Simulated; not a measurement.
# Co2Si2Dy, r2SCAN: a self-consistent calculation at fixed positions

Program: an electronic-structure code (development build), plane waves with its own PAW datasets. The cell is a crystal's, with a point defect. It was generated, and needn't be a real material.

## Input

Lengths are in Å, energies in eV and positions fractional. Keys for the starting density, mixing and convergence are left out.

```yaml
crystal:
  lattice:
    - [-0.044004, 4.016544, 0.039519]
    - [4.021643, -0.044004, 0.001449]
    - [1.987136, 1.940346, -4.678509]
  atoms:
    - { symbol: Co, position: [0.782918, 0.283872, 0.451786] }
    - { symbol: Co, position: [0.275364, 0.733601, 0.523886] }
    - { symbol: Si, position: [0.364346, 0.365069, 0.306557] }
    - { symbol: Si, position: [0.635209, 0.585833, 0.727434] }
    - { symbol: Dy, position: [0.987971, 0.896145, 0.054713] }
kpoints:
  mp_grid: { grid: [5, 5, 4], shift: [0.5, 0.0, 0.5] }
magnetization:
  spin_polarized: false
scf:
  occupations: { method: fermi_dirac }
  lower_state_search: standard
hamiltonian:
  pseudopotentials: { kind: paw }
  xc: r2scan
basis:
  ecutwfc: 500
```

## Result

- Free energy: -22156.5622 eV per cell, -4431.3124 eV per atom (its zero depends on the PAW datasets)
- Energy extrapolated to zero smearing: -22156.3823 eV per cell
- Valence electrons: 62
- k-points at the start of the run: 50
- Spin: not polarised

Electrons near each atom are the smooth valence density's integral over a sphere (radii in Å: Co 1.39, Si 1.40, Dy 1.40). The spheres may overlap, only waves up to 11 Å⁻¹ are summed, and the values aren't ionic charges.

| Atom | Electrons |
|---|---|
| Co 1 | 17.38 |
| Co 2 | 17.24 |
| Si 3 | 4.19 |
| Si 4 | 3.84 |
| Dy 5 | 17.94 |

Long-wave Fourier components of the smooth valence density, as its integral over the cell times exp(-iG·r), in electrons:

| h k l | d, Å | Re | Im |
|---|---|---|---|
| 0 0 1 | 4.698 | -15.1 | -7.56 |
| 1 0 0 | 3.719 | 12.7 | 0.97 |
| 0 1 0 | 3.698 | 4.30 | 8.60 |
| 0 1 1 | 3.695 | 10.3 | 4.32 |
| 1 0 1 | 3.666 | 17.5 | -4.19 |
| 1 -1 0 | 2.873 | -12.3 | -3.80 |
| 1 1 1 | 2.811 | -11.3 | 8.56 |
| 1 0 -1 | 2.494 | 5.45 | 5.97 |
| 0 1 -1 | 2.472 | 15.1 | 8.12 |
| 0 1 2 | 2.470 | 18.3 | 0.23 |
| 1 -1 -1 | 2.466 | 32.0 | -7.01 |
| 1 0 2 | 2.446 | 0.28 | -6.01 |
| 1 -1 1 | 2.437 | 27.2 | -9.49 |
| 1 1 0 | 2.428 | 29.2 | 1.82 |

This state isn't known to be the ground state.
